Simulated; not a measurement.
# Al18N17, PBE: a self-consistent calculation at fixed positions

Program: an electronic-structure code (development build), plane waves with its own PAW datasets. The cell is a crystal's, with a point defect. It was generated, and needn't be a real material.

## Input

Lengths are in Å, energies in eV and positions fractional. Keys for the starting density, mixing and convergence are left out.

```yaml
crystal:
  lattice:
    - [9.42267058, 0.0, 0.0]
    - [-4.71133529, 8.16027209, 0.0]
    - [0.0, 0.0, 5.07253766]
  atoms:
    - { symbol: Al, position: [0.111111111, 0.888888889, 0.0] }
    - { symbol: Al, position: [0.111111111, 0.222222222, 0.0] }
    - { symbol: Al, position: [0.111111111, 0.555555556, 0.0] }
    - { symbol: Al, position: [0.444444444, 0.888888889, 0.0] }
    - { symbol: Al, position: [0.444444444, 0.222222222, 0.0] }
    - { symbol: Al, position: [0.444444444, 0.555555556, 0.0] }
    - { symbol: Al, position: [0.777777778, 0.888888889, 0.0] }
    - { symbol: Al, position: [0.777777778, 0.222222222, 0.0] }
    - { symbol: Al, position: [0.777777778, 0.555555556, 0.0] }
    - { symbol: Al, position: [0.222222222, 0.777777778, 0.5] }
    - { symbol: Al, position: [0.222222222, 0.111111111, 0.5] }
    - { symbol: Al, position: [0.222222222, 0.444444444, 0.5] }
    - { symbol: Al, position: [0.555555556, 0.777777778, 0.5] }
    - { symbol: Al, position: [0.555555556, 0.111111111, 0.5] }
    - { symbol: Al, position: [0.555555556, 0.444444444, 0.5] }
    - { symbol: Al, position: [0.888888889, 0.777777778, 0.5] }
    - { symbol: Al, position: [0.888888889, 0.111111111, 0.5] }
    - { symbol: Al, position: [0.888888889, 0.444444444, 0.5] }
    - { symbol: "N", position: [0.111111111, 0.888888889, 0.379] }
    - { symbol: "N", position: [0.111111111, 0.222222222, 0.379] }
    - { symbol: "N", position: [0.111111111, 0.555555556, 0.379] }
    - { symbol: "N", position: [0.444444444, 0.888888889, 0.379] }
    - { symbol: "N", position: [0.444444444, 0.222222222, 0.379] }
    - { symbol: "N", position: [0.444444444, 0.555555556, 0.379] }
    - { symbol: "N", position: [0.777777778, 0.888888889, 0.379] }
    - { symbol: "N", position: [0.777777778, 0.222222222, 0.379] }
    - { symbol: "N", position: [0.777777778, 0.555555556, 0.379] }
    - { symbol: "N", position: [0.222222222, 0.777777778, 0.879] }
    - { symbol: "N", position: [0.222222222, 0.111111111, 0.879] }
    - { symbol: "N", position: [0.222222222, 0.444444444, 0.879] }
    - { symbol: "N", position: [0.555555556, 0.777777778, 0.879] }
    - { symbol: "N", position: [0.555555556, 0.111111111, 0.879] }
    - { symbol: "N", position: [0.555555556, 0.444444444, 0.879] }
    - { symbol: "N", position: [0.888888889, 0.777777778, 0.879] }
    - { symbol: "N", position: [0.888888889, 0.111111111, 0.879] }
kpoints:
  mp_grid: { grid: [3, 3, 4], shift: [0.0, 0.0, 0.0] }
magnetization:
  spin_polarized: true
  initial_magnetization: 1.0
scf:
  occupations: { method: fermi_dirac, width: 0.0115 }
hamiltonian:
  pseudopotentials: { kind: paw }
  xc: pbe
basis:
  ecutwfc: 420
total_charge: 2
```

## Result

- Free energy: -16263.0469 eV per cell, -464.6585 eV per atom (its zero depends on the PAW datasets)
- Energy extrapolated to zero smearing: -16263.0439 eV per cell
- Valence electrons: 137
- k-points at the start of the run: 10
- Spin: collinear
- Total spin moment of the cell: about -0.4 μB

Electrons near each atom are the smooth valence density's integral over a sphere (radii in Å: Al 1.40, N 1.02). The spheres may overlap, only waves up to 11 Å⁻¹ are summed, and the values aren't ionic charges. The spin moments are the program's own, from other spheres that don't overlap.

| Atom | Electrons | Spin moment, μB |
|---|---|---|
| Al 1 | 3.21 | 0.00 |
| Al 2 | 3.21 | 0.00 |
| Al 3 | 2.80 | 0.00 |
| Al 4 | 3.19 | 0.00 |
| Al 5 | 3.21 | 0.00 |
| Al 6 | 3.19 | 0.00 |
| Al 7 | 3.19 | 0.00 |
| Al 8 | 2.80 | 0.00 |
| Al 9 | 2.80 | 0.00 |
| Al 10 | 3.21 | 0.00 |
| Al 11 | 3.21 | 0.00 |
| Al 12 | 3.21 | 0.00 |
| Al 13 | 3.21 | 0.00 |
| Al 14 | 3.21 | 0.00 |
| Al 15 | 3.21 | 0.00 |
| Al 16 | 3.21 | 0.00 |
| Al 17 | 3.21 | 0.00 |
| Al 18 | 2.83 | 0.00 |
| N 19 | 5.10 | -0.01 |
| N 20 | 5.10 | -0.01 |
| N 21 | 5.09 | -0.01 |
| N 22 | 5.10 | -0.01 |
| N 23 | 5.10 | -0.01 |
| N 24 | 5.10 | -0.01 |
| N 25 | 5.10 | -0.01 |
| N 26 | 5.09 | -0.01 |
| N 27 | 5.09 | -0.01 |
| N 28 | 5.09 | -0.01 |
| N 29 | 5.10 | -0.01 |
| N 30 | 5.09 | -0.01 |
| N 31 | 5.10 | -0.01 |
| N 32 | 5.09 | -0.01 |
| N 33 | 5.09 | -0.01 |
| N 34 | 5.09 | -0.01 |
| N 35 | 5.09 | -0.01 |

Long-wave Fourier components of the smooth valence density, as its integral over the cell times exp(-iG·r), in electrons:

| h k l | d, Å | Re | Im |
|---|---|---|---|
| 0 1 0 | 8.160 | 4.65 | 1.68 |
| 1 0 0 | 8.160 | -3.77 | -3.18 |
| 1 -1 0 | 8.160 | 4.65 | 1.68 |
| 0 0 1 | 5.072 | -3.38 | -3.20 |
| 1 1 0 | 4.711 | 2.22 | 3.85 |
| 1 -2 0 | 4.711 | -4.45 | 0.00 |
| 2 -1 0 | 4.711 | 2.22 | 3.85 |
| 0 1 1 | 4.308 | 1.91 | 3.88 |
| 0 1 -1 | 4.308 | 3.97 | -1.71 |
| 1 0 1 | 4.308 | -0.50 | -4.30 |
| 1 0 -1 | 4.308 | -4.31 | 0.28 |
| 1 -1 1 | 4.308 | 1.91 | 3.88 |
| 1 -1 -1 | 4.308 | 3.97 | -1.71 |
| 0 2 0 | 4.080 | -3.37 | -2.69 |

This state isn't known to be the ground state.
